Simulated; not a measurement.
# Fe2Ge2Pr, r2SCAN: a self-consistent calculation at fixed positions

Program: an electronic-structure code (development build), plane waves with its own PAW datasets. The cell is disordered. It was generated, and needn't be a real material.

## Input

Lengths are in Å, energies in eV and positions fractional. Keys for the starting density, mixing and convergence are left out.

```yaml
crystal:
  lattice:
    - [4.457722, -0.464393, -0.451588]
    - [0.399339, 5.141049, 0.0485]
    - [0.364162, -0.645401, 4.070049]
  atoms:
    - { symbol: Fe, position: [0.80643, 0.97023, 0.241466] }
    - { symbol: Fe, position: [0.230342, 0.725207, 0.370071] }
    - { symbol: Ge, position: [0.372805, 0.937259, 0.900769] }
    - { symbol: Ge, position: [0.50878, 0.344993, 0.364799] }
    - { symbol: Pr, position: [0.997251, 0.360049, 0.81039] }
kpoints:
  mp_grid: { grid: [4, 4, 5], shift: [0.0, 0.5, 0.0] }
magnetization:
  spin_polarized: false
scf:
  occupations: { method: cold, width: 0.0389 }
  lower_state_search: standard
hamiltonian:
  pseudopotentials: { kind: paw }
  xc: r2scan
basis:
  ecutwfc: 500
```

## Result

- Free energy: -24522.6198 eV per cell, -4904.5240 eV per atom (its zero depends on the PAW datasets)
- Energy extrapolated to zero smearing: -24522.6192 eV per cell
- Valence electrons: 73
- k-points at the start of the run: 40
- Spin: not polarised

Electrons near each atom are the smooth valence density's integral over a sphere (radii in Å: Fe 1.40, Ge 1.40, Pr 1.40). The spheres may overlap, only waves up to 11 Å⁻¹ are summed, and the values aren't ionic charges.

| Atom | Electrons |
|---|---|
| Fe 1 | 15.63 |
| Fe 2 | 15.79 |
| Ge 3 | 13.11 |
| Ge 4 | 13.11 |
| Pr 5 | 10.45 |

Long-wave Fourier components of the smooth valence density, as the integral over the cell of the density times exp(-iG·r), in electrons:

| h k l | d, Å | Re | Im |
|---|---|---|---|
| 0 1 0 | 5.104 | 10.1 | 4.01 |
| 1 0 0 | 4.503 | -4.64 | -8.32 |
| 0 0 1 | 4.096 | -3.74 | -17.4 |
| 0 1 -1 | 3.437 | 5.06 | 3.36 |
| 1 -1 0 | 3.422 | -14.5 | 3.11 |
| 1 1 0 | 3.333 | 12.2 | 8.97 |
| 1 0 1 | 3.031 | 9.10 | 5.91 |
| 1 0 -1 | 3.029 | -4.65 | -1.07 |
| 0 1 1 | 2.998 | 17.6 | -4.73 |
| 1 -1 1 | 2.757 | -0.99 | -5.07 |
| 1 1 -1 | 2.708 | -40.9 | 3.70 |
| 0 2 0 | 2.552 | 1.94 | 19.0 |
| 1 -1 -1 | 2.513 | -5.68 | 11.8 |
| 1 1 1 | 2.478 | 11.2 | -30.3 |

This state isn't known to be the ground state. Spin polarisation was switched off, and a magnetic state may lie much lower.
